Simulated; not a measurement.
# Nb2S2C, r2SCAN: a self-consistent calculation at fixed positions

Program: an electronic-structure code (development build), plane waves with its own PAW datasets. The cell is strained, with displaced atoms. It was generated, and needn't be a real material.

## Input

Lengths are in Å, energies in eV and positions fractional. Keys for the starting density, mixing and convergence are left out.

```yaml
crystal:
  lattice:
    - [1.597064, 2.736319, -0.057272]
    - [-1.595427, 2.735374, 0.012207]
    - [-0.180681, -1.891353, 8.834913]
  atoms:
    - { symbol: Nb, position: [0.377871, 0.368279, 0.121339], spin: 1.0 }
    - { symbol: Nb, position: [0.639256, 0.62714, 0.880652], spin: 1.0 }
    - { symbol: S, position: [0.216767, 0.215804, 0.69262] }
    - { symbol: S, position: [0.757957, 0.783028, 0.305232] }
    - { symbol: C, position: [0.001962, 0.988259, 0.003529] }
kpoints:
  mp_grid: { grid: [7, 7, 2], shift: [0.5, 0.5, 0.5] }
magnetization:
  spin_polarized: true
scf:
  occupations: { method: gaussian, width: 0.0278 }
hamiltonian:
  pseudopotentials: { kind: paw }
  xc: r2scan
basis:
  ecutwfc: 500
```

## Result

- Free energy: -11194.5566 eV per cell, -2238.9113 eV per atom (its zero depends on the PAW datasets)
- Energy extrapolated to zero smearing: -11194.5565 eV per cell
- Valence electrons: 42
- k-points at the start of the run: 49
- Spin: collinear, with every site's spin moment under 0.01 μB

Electrons near each atom are the smooth valence density's integral over a sphere (radii in Å: Nb 1.40, S 1.32, C 1.06). The spheres may overlap, only waves up to 11 Å⁻¹ are summed, and the values aren't ionic charges.

| Atom | Electrons |
|---|---|
| Nb 1 | 12.06 |
| Nb 2 | 11.98 |
| S 3 | 5.46 |
| S 4 | 5.50 |
| C 5 | 4.37 |

Long-wave Fourier components of the smooth valence density, as the integral over the cell of the density times exp(-iG·r), in electrons:

| h k l | d, Å | Re | Im |
|---|---|---|---|
| 0 0 1 | 8.813 | 17.2 | -0.22 |
| 0 0 2 | 4.407 | -1.89 | -0.24 |
| 0 0 3 | 2.938 | -1.74 | 0.09 |
| 0 1 0 | 2.749 | -5.28 | 0.05 |
| 1 0 0 | 2.729 | -5.52 | 0.47 |
| 1 1 -1 | 2.725 | -6.65 | 0.49 |
| 1 0 -1 | 2.722 | -2.02 | -0.31 |
| 0 1 -1 | 2.683 | -2.10 | 0.21 |
| 1 1 0 | 2.670 | -2.61 | -0.16 |
| 0 1 1 | 2.570 | -5.86 | 0.05 |
| 1 1 -2 | 2.542 | -5.52 | 0.77 |
| 1 0 1 | 2.505 | -5.57 | 0.86 |
| 1 0 -2 | 2.490 | 11.3 | -0.15 |
| 0 1 -2 | 2.416 | 10.3 | 0.39 |

This state isn't known to be the ground state.
